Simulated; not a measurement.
# V2O4, r2SCAN: a self-consistent calculation at fixed positions

Program: an electronic-structure code (development build), plane waves with its own PAW datasets. The cell is a known structure type with other elements put in, at an estimated volume. It was generated, and needn't be a real material.

## Input

Lengths are in Å, energies in eV and positions fractional. Keys for the starting density, mixing and convergence are left out.

```yaml
crystal:
  lattice:
    - [4.4802724, 0.0, 0.0]
    - [0.0, 4.4802724, 0.0]
    - [0.0, 0.0, 2.94511458]
  atoms:
    - { symbol: V, position: [0.0, 0.0, 0.0], spin: 1.0 }
    - { symbol: V, position: [0.5, 0.5, 0.5], spin: 1.0 }
    - { symbol: O, position: [0.304, 0.304, 0.0] }
    - { symbol: O, position: [0.696, 0.696, 0.0] }
    - { symbol: O, position: [0.804, 0.196, 0.5] }
    - { symbol: O, position: [0.196, 0.804, 0.5] }
kpoints:
  mp_grid: { grid: [4, 4, 6], shift: [0.0, 0.0, 0.0] }
magnetization:
  spin_polarized: true
scf:
  occupations: { method: fermi_dirac }
hamiltonian:
  pseudopotentials: { kind: paw }
  xc: r2scan
basis:
  ecutwfc: 500
```

## Result

- Free energy: -8113.7436 eV per cell, -1352.2906 eV per atom (its zero depends on the PAW datasets)
- Energy extrapolated to zero smearing: -8113.6892 eV per cell
- Valence electrons: 50
- k-points at the start of the run: 24
- Spin: collinear
- Total spin moment of the cell: about 2.0 μB

Electrons near each atom are the smooth valence density's integral over a sphere (radii in Å: V 1.40, O 0.95). The spheres may overlap, only waves up to 11 Å⁻¹ are summed, and the values aren't ionic charges. The spin moments are the program's own, from other spheres that don't overlap.

| Atom | Electrons | Spin moment, μB |
|---|---|---|
| V 1 | 13.31 | 0.91 |
| V 2 | 13.31 | 0.91 |
| O 3 | 5.78 | -0.08 |
| O 4 | 5.78 | -0.08 |
| O 5 | 5.78 | -0.08 |
| O 6 | 5.78 | -0.08 |

Long-wave Fourier components of the smooth valence density, as its integral over the cell times exp(-iG·r), in electrons:

| h k l | d, Å | Re | Im |
|---|---|---|---|
| 1 1 0 | 3.168 | 18.9 | 0.00 |
| 1 -1 0 | 3.168 | 18.9 | 0.00 |
| 0 1 1 | 2.461 | 8.81 | 0.00 |
| 0 1 -1 | 2.461 | 8.81 | 0.00 |
| 1 0 1 | 2.461 | 8.81 | 0.00 |
| 1 0 -1 | 2.461 | 8.81 | 0.00 |
| 0 2 0 | 2.240 | 1.94 | 0.00 |
| 2 0 0 | 2.240 | 1.94 | 0.00 |
| 1 1 1 | 2.157 | -12.0 | 0.00 |
| 1 1 -1 | 2.157 | -12.0 | 0.00 |
| 1 -1 1 | 2.157 | 12.0 | 0.00 |
| 1 -1 -1 | 2.157 | 12.0 | 0.00 |
| 1 2 0 | 2.004 | 7.21 | 0.00 |
| 1 -2 0 | 2.004 | -7.21 | 0.00 |

This state isn't known to be the ground state.
